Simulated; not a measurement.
# ScO, r2SCAN: a self-consistent calculation at fixed positions

Program: an electronic-structure code (development build), plane waves with its own PAW datasets. The cell is a crystal's, with a point defect. It was generated, and needn't be a real material.

## Input

Lengths are in Å, energies in eV and positions fractional. Keys for the starting density, mixing and convergence are left out.

```yaml
crystal:
  lattice:
    - [4.296017, 0.102877, 0.009114]
    - [0.160824, 6.527691, -0.065189]
    - [0.008465, -0.038734, 3.890825]
  atoms:
    - { symbol: Sc, position: [0.005246, 0.997182, 0.006191] }
    - { symbol: O, position: [0.506956, 0.00271, 0.986344] }
kpoints:
  mp_grid: { grid: [4, 3, 5], shift: [0.0, 0.5, 0.0] }
magnetization:
  spin_polarized: false
scf:
  occupations: { method: fermi_dirac, width: 0.0165 }
  lower_state_search: "off"
hamiltonian:
  pseudopotentials: { kind: paw }
  xc: r2scan
basis:
  ecutwfc: 500
```

## Result

- Free energy: -2708.9637 eV per cell, -1354.4819 eV per atom (its zero depends on the PAW datasets)
- Energy extrapolated to zero smearing: -2708.9618 eV per cell
- Valence electrons: 17
- k-points at the start of the run: 31
- Spin: not polarised

Electrons near each atom are the smooth valence density's integral over a sphere (radii in Å: Sc 1.40, O 0.95). The spheres may overlap, only waves up to 11 Å⁻¹ are summed, and the values aren't ionic charges.

| Atom | Electrons |
|---|---|
| Sc 1 | 9.26 |
| O 2 | 5.55 |

Long-wave Fourier components of the smooth valence density, as its integral over the cell times exp(-iG·r), in electrons:

| h k l | d, Å | Re | Im |
|---|---|---|---|
| 0 1 0 | 6.521 | 15.2 | 0.06 |
| 1 0 0 | 4.292 | 2.07 | -0.01 |
| 0 0 1 | 3.890 | 12.4 | 0.18 |
| 1 1 0 | 3.668 | 1.98 | 0.21 |
| 1 -1 0 | 3.508 | 1.94 | -0.22 |
| 0 1 -1 | 3.371 | 11.6 | -0.13 |
| 0 1 1 | 3.312 | 11.5 | 0.19 |
| 0 2 0 | 3.260 | 11.7 | 0.09 |
| 1 0 1 | 2.890 | 1.44 | -0.60 |
| 1 0 -1 | 2.875 | 1.48 | 0.60 |
| 1 1 -1 | 2.678 | 1.49 | 0.73 |
| 1 1 1 | 2.659 | 1.44 | -0.40 |
| 1 2 0 | 2.659 | 1.75 | 0.33 |
| 1 -1 1 | 2.625 | 1.43 | -0.72 |

This state isn't known to be the ground state.
